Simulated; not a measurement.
# Ni2Gd2, PBE: a self-consistent calculation at fixed positions

Program: an electronic-structure code (development build), plane waves with its own PAW datasets. The cell matches entry 1523164 of the Crystallography Open Database, at 1.021 times its volume per atom.

## Input

Lengths are in Å, energies in eV and positions fractional. Keys for the starting density, mixing and convergence are left out.

```yaml
crystal:
  lattice:
    - [1.89484551, 5.19975008, 0.0]
    - [1.89484551, -5.19975008, 0.0]
    - [0.0, 0.0, -4.2709536]
  atoms:
    - { symbol: Ni, position: [0.4295, 0.5705, 0.75] }
    - { symbol: Ni, position: [0.5705, 0.4295, 0.25] }
    - { symbol: Gd, position: [0.1402, 0.8598, 0.75] }
    - { symbol: Gd, position: [0.8598, 0.1402, 0.25] }
kpoints:
  mp_grid: { grid: [5, 5, 4], shift: [0.0, 0.0, 0.0] }
magnetization:
  spin_polarized: true
scf:
  occupations: { method: fermi_dirac }
hamiltonian:
  pseudopotentials: { kind: paw }
  xc: pbe
basis:
  ecutwfc: 420
```

## Result

- Free energy: -30345.5645 eV per cell, -7586.3911 eV per atom (its zero depends on the PAW datasets)
- Energy extrapolated to zero smearing: -30345.5095 eV per cell
- Valence electrons: 72
- k-points at the start of the run: 51 (the crystal's symmetry wasn't imposed)
- Spin: collinear
- Total spin moment of the cell: about 14.5 μB

Electrons near each atom are the smooth valence density's integral over a sphere (radii in Å: Ni 1.38, Gd 1.40). The spheres may overlap, only waves up to 11 Å⁻¹ are summed, and the values aren't ionic charges. The spin moments are the program's own, from other spheres that don't overlap.

| Atom | Electrons | Spin moment, μB |
|---|---|---|
| Ni 1 | 17.62 | -0.04 |
| Ni 2 | 17.62 | -0.04 |
| Gd 3 | 15.71 | 6.99 |
| Gd 4 | 15.71 | 6.99 |

Long-wave Fourier components of the smooth valence density, as its integral over the cell times exp(-iG·r), in electrons:

| h k l | d, Å | Re | Im |
|---|---|---|---|
| 1 -1 0 | 5.200 | 15.1 | 0.00 |
| 0 1 0 | 3.561 | -11.4 | 0.00 |
| 1 0 0 | 3.561 | -11.4 | 0.00 |
| 0 1 1 | 2.735 | -25.9 | 0.00 |
| 0 1 -1 | 2.735 | 25.9 | 0.00 |
| 1 0 1 | 2.735 | 25.9 | 0.00 |
| 1 0 -1 | 2.735 | -25.9 | 0.00 |
| 2 -2 0 | 2.600 | -22.0 | 0.00 |
| 1 -2 0 | 2.558 | -21.6 | 0.00 |
| 2 -1 0 | 2.558 | -21.6 | 0.00 |
| 2 -2 1 | 2.221 | -27.8 | 0.00 |
| 2 -2 -1 | 2.221 | 27.8 | 0.00 |
| 1 -2 1 | 2.194 | 28.9 | 0.00 |
| 1 -2 -1 | 2.194 | -28.9 | 0.00 |

This state isn't known to be the ground state.
